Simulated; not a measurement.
# H6Cs2Cd2, PBE: a self-consistent calculation at fixed positions

Program: an electronic-structure code (development build), plane waves with its own PAW datasets. The cell is a known structure type with other elements put in, then strained and with its atoms displaced. It was generated, and needn't be a real material.

## Input

Lengths are in Å, energies in eV and positions fractional. Keys for the starting density, mixing and convergence are left out.

```yaml
crystal:
  lattice:
    - [5.385096, 0.006079, 0.002607]
    - [0.007079, 6.257773, 0.008218]
    - [-2.553398, 0.007445, 7.851901]
  atoms:
    - { symbol: H, position: [0.896248, 0.246649, 0.635663] }
    - { symbol: H, position: [0.094824, 0.758485, 0.357407] }
    - { symbol: Cs, position: [0.187862, 0.75684, 0.781873] }
    - { symbol: Cs, position: [0.820591, 0.250364, 0.228853] }
    - { symbol: H, position: [0.68176, 0.445212, 0.821964] }
    - { symbol: H, position: [0.298516, 0.95632, 0.172902] }
    - { symbol: H, position: [0.308961, 0.555226, 0.17457] }
    - { symbol: H, position: [0.695729, 0.04758, 0.824288] }
    - { symbol: Cd, position: [0.755625, 0.248869, 0.757315] }
    - { symbol: Cd, position: [0.235494, 0.748542, 0.237393] }
kpoints:
  mp_grid: { grid: [4, 3, 3], shift: [0.5, 0.5, 0.0] }
magnetization:
  spin_polarized: false
scf:
  occupations: { method: fermi_dirac }
  lower_state_search: "off"
hamiltonian:
  pseudopotentials: { kind: paw }
  xc: pbe
basis:
  ecutwfc: 420
```

## Result

- Free energy: -27940.8592 eV per cell, -2794.0859 eV per atom (its zero depends on the PAW datasets)
- Energy extrapolated to zero smearing: -27940.8592 eV per cell
- Valence electrons: 64
- k-points at the start of the run: 18
- Spin: not polarised

Electrons near each atom are the smooth valence density's integral over a sphere (radii in Å: H 0.66, Cs 1.40, Cd 1.40). The spheres may overlap, only waves up to 11 Å⁻¹ are summed, and the values aren't ionic charges.

| Atom | Electrons |
|---|---|
| H 1 | 0.82 |
| H 2 | 0.83 |
| Cs 3 | 6.68 |
| Cs 4 | 6.68 |
| H 5 | 0.81 |
| H 6 | 0.78 |
| H 7 | 0.84 |
| H 8 | 0.81 |
| Cd 9 | 19.66 |
| Cd 10 | 19.66 |

Long-wave Fourier components of the smooth valence density, as its integral over the cell times exp(-iG·r), in electrons:

| h k l | d, Å | Re | Im |
|---|---|---|---|
| 0 0 1 | 7.853 | 5.34 | -0.05 |
| 0 1 0 | 6.258 | 0.34 | -0.03 |
| 1 0 0 | 5.122 | 7.17 | -0.05 |
| 1 0 -1 | 5.065 | 26.8 | 0.35 |
| 0 1 1 | 4.900 | 25.1 | 1.46 |
| 0 1 -1 | 4.888 | -25.0 | 0.47 |
| 1 1 0 | 3.969 | 42.0 | 0.75 |
| 1 -1 0 | 3.958 | -41.5 | -0.65 |
| 1 1 -1 | 3.939 | 3.94 | -0.08 |
| 1 -1 -1 | 3.935 | -4.12 | -0.14 |
| 0 0 2 | 3.927 | -42.1 | -0.51 |
| 1 0 1 | 3.788 | -27.5 | -2.09 |
| 1 0 -2 | 3.720 | -1.77 | -0.22 |
| 0 1 2 | 3.330 | 0.28 | 0.35 |

This state isn't known to be the ground state.
